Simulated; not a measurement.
# O4Ag2Ga2, a composed functional: a self-consistent calculation at fixed positions

Program: an electronic-structure code (development build), plane waves with its own PAW datasets. The cell matches entry 1509345 of the Crystallography Open Database, at 0.972 times its volume per atom.

## Input

Lengths are in Å, energies in eV and positions fractional. Keys for the starting density, mixing and convergence are left out.

```yaml
crystal:
  lattice:
    - [3.002291, 0.0, 0.0]
    - [-1.501146, 2.600064, 0.0]
    - [0.0, 0.0, 12.25366]
  atoms:
    - { symbol: O, position: [0.3333, 0.6667, 0.0804] }
    - { symbol: O, position: [0.6666, 0.3333, 0.5804] }
    - { symbol: O, position: [0.3333, 0.6667, 0.4196] }
    - { symbol: O, position: [0.6667, 0.3334, 0.9196] }
    - { symbol: Ag, position: [0.3333, 0.6667, 0.25] }
    - { symbol: Ag, position: [0.6666, 0.3333, 0.75] }
    - { symbol: Ga, position: [0.0, 0.0, 0.0] }
    - { symbol: Ga, position: [0.0, 0.0, 0.5] }
kpoints:
  mp_grid: { grid: [5, 5, 1], shift: [0, 0, 0] }
magnetization:
  spin_polarized: false
scf:
  occupations: { method: fermi_dirac, width: 0.0467 }
hamiltonian:
  pseudopotentials: { kind: paw }
  xc:
    exchange: hjs_pbesol
    correlation: pbesol
    exx: { coeff: 0.187, omega: 0.27 }
basis:
  ecutwfc: 420
```

## Result

The hybrid ran on the mesh above. Its free energy and density were then corrected to a 7×7×2 mesh, by adding the change that a PBEsol run showed between the two meshes.

- Free energy: -24829.9478 eV per cell, -3103.7435 eV per atom (its zero depends on the PAW datasets)
- Valence electrons: 88
- k-points at the start of the run: 13
- Spin: not polarised

Electrons near each atom are the smooth valence density's integral over a sphere (radii in Å: O 0.95, Ag 1.40, Ga 1.40). The spheres may overlap, only waves up to 11 Å⁻¹ are summed, and the values aren't ionic charges.

| Atom | Electrons |
|---|---|
| O 1 | 5.75 |
| O 2 | 5.75 |
| O 3 | 5.75 |
| O 4 | 5.75 |
| Ag 5 | 18.17 |
| Ag 6 | 18.17 |
| Ga 7 | 12.88 |
| Ga 8 | 12.88 |

Long-wave Fourier components of the smooth valence density, as the integral over the cell of the density times exp(-iG·r), in electrons:

| h k l | d, Å | Re | Im |
|---|---|---|---|
| 0 0 2 | 6.127 | 1.12 | 0.00 |
| 0 0 4 | 3.063 | 36.0 | 0.00 |
| 0 1 0 | 2.600 | -2.67 | 0.00 |
| 1 -1 0 | 2.600 | -2.68 | -0.01 |
| 1 0 0 | 2.600 | -2.68 | 0.00 |
| 0 1 1 | 2.543 | 25.7 | 0.00 |
| 0 1 -1 | 2.543 | -25.7 | 0.00 |
| 1 -1 1 | 2.543 | 25.7 | 0.01 |
| 1 -1 -1 | 2.543 | -25.7 | -0.01 |
| 1 0 1 | 2.543 | -25.7 | -0.01 |
| 1 0 -1 | 2.543 | 25.7 | 0.01 |
| 0 1 2 | 2.393 | 22.2 | 0.00 |
| 0 1 -2 | 2.393 | 22.2 | 0.00 |
| 1 -1 2 | 2.393 | 22.2 | 0.00 |

This state isn't known to be the ground state.
